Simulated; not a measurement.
# Co3S2Sn2Se, r2SCAN: a self-consistent calculation at fixed positions

Program: an electronic-structure code (development build), plane waves with its own PAW datasets. The cell is a crystal's, with a point defect. It was generated, and needn't be a real material.

## Input

Lengths are in Å, energies in eV and positions fractional. Keys for the starting density, mixing and convergence are left out.

```yaml
crystal:
  lattice:
    - [2.644111, 4.73677, -0.10514]
    - [-2.852506, 4.857087, -0.070827]
    - [0.041439, -3.280929, 4.771427]
  atoms:
    - { symbol: Co, position: [0.010337, 0.993423, 0.50895] }
    - { symbol: Co, position: [0.510083, 0.990675, 0.501275] }
    - { symbol: Co, position: [0.991487, 0.50242, 0.485311] }
    - { symbol: S, position: [0.283263, 0.280213, 0.848047] }
    - { symbol: S, position: [0.727889, 0.709797, 0.148469] }
    - { symbol: Sn, position: [0.497233, 0.497508, 0.512432] }
    - { symbol: Sn, position: [5.8e-05, 0.997464, 0.994462] }
    - { symbol: Se, position: [0.425229, 0.560922, 0.914419] }
kpoints:
  mp_grid: { grid: [4, 4, 4], shift: [0.0, 0.0, 0.0] }
magnetization:
  spin_polarized: false
scf:
  occupations: { method: fermi_dirac }
  lower_state_search: "off"
hamiltonian:
  pseudopotentials: { kind: paw }
  xc: r2scan
basis:
  ecutwfc: 500
```

## Result

- Free energy: -34752.0139 eV per cell, -4344.0017 eV per atom (its zero depends on the PAW datasets)
- Energy extrapolated to zero smearing: -34751.9240 eV per cell
- Valence electrons: 107
- k-points at the start of the run: 36
- Spin: not polarised

Electrons near each atom are the smooth valence density's integral over a sphere (radii in Å: Co 1.39, S 1.32, Sn 1.40, Se 1.40). The spheres may overlap, only waves up to 11 Å⁻¹ are summed, and the values aren't ionic charges.

| Atom | Electrons |
|---|---|
| Co 1 | 16.83 |
| Co 2 | 16.80 |
| Co 3 | 16.93 |
| S 4 | 6.06 |
| S 5 | 6.36 |
| Sn 6 | 12.42 |
| Sn 7 | 12.34 |
| Se 8 | 16.87 |

Long-wave Fourier components of the smooth valence density, as its integral over the cell times exp(-iG·r), in electrons:

| h k l | d, Å | Re | Im |
|---|---|---|---|
| 0 0 1 | 4.710 | -28.3 | 7.69 |
| 1 1 -1 | 4.588 | 24.8 | -8.40 |
| 0 1 0 | 4.585 | 0.69 | 6.59 |
| 1 0 0 | 4.402 | 1.62 | -5.28 |
| 0 1 -1 | 4.015 | -8.69 | 6.73 |
| 1 0 -1 | 3.954 | -13.4 | 1.64 |
| 1 1 0 | 3.900 | 11.3 | 0.80 |
| 1 1 -2 | 2.894 | 12.2 | -5.14 |
| 0 1 1 | 2.848 | -4.11 | -1.05 |
| 1 2 -1 | 2.815 | 0.76 | 9.51 |
| 1 0 1 | 2.780 | 0.80 | -10.2 |
| 1 -1 0 | 2.746 | 14.0 | 6.73 |
| 2 1 -1 | 2.710 | -3.06 | 1.50 |
| 1 0 -2 | 2.451 | 0.30 | 3.50 |

This state isn't known to be the ground state.
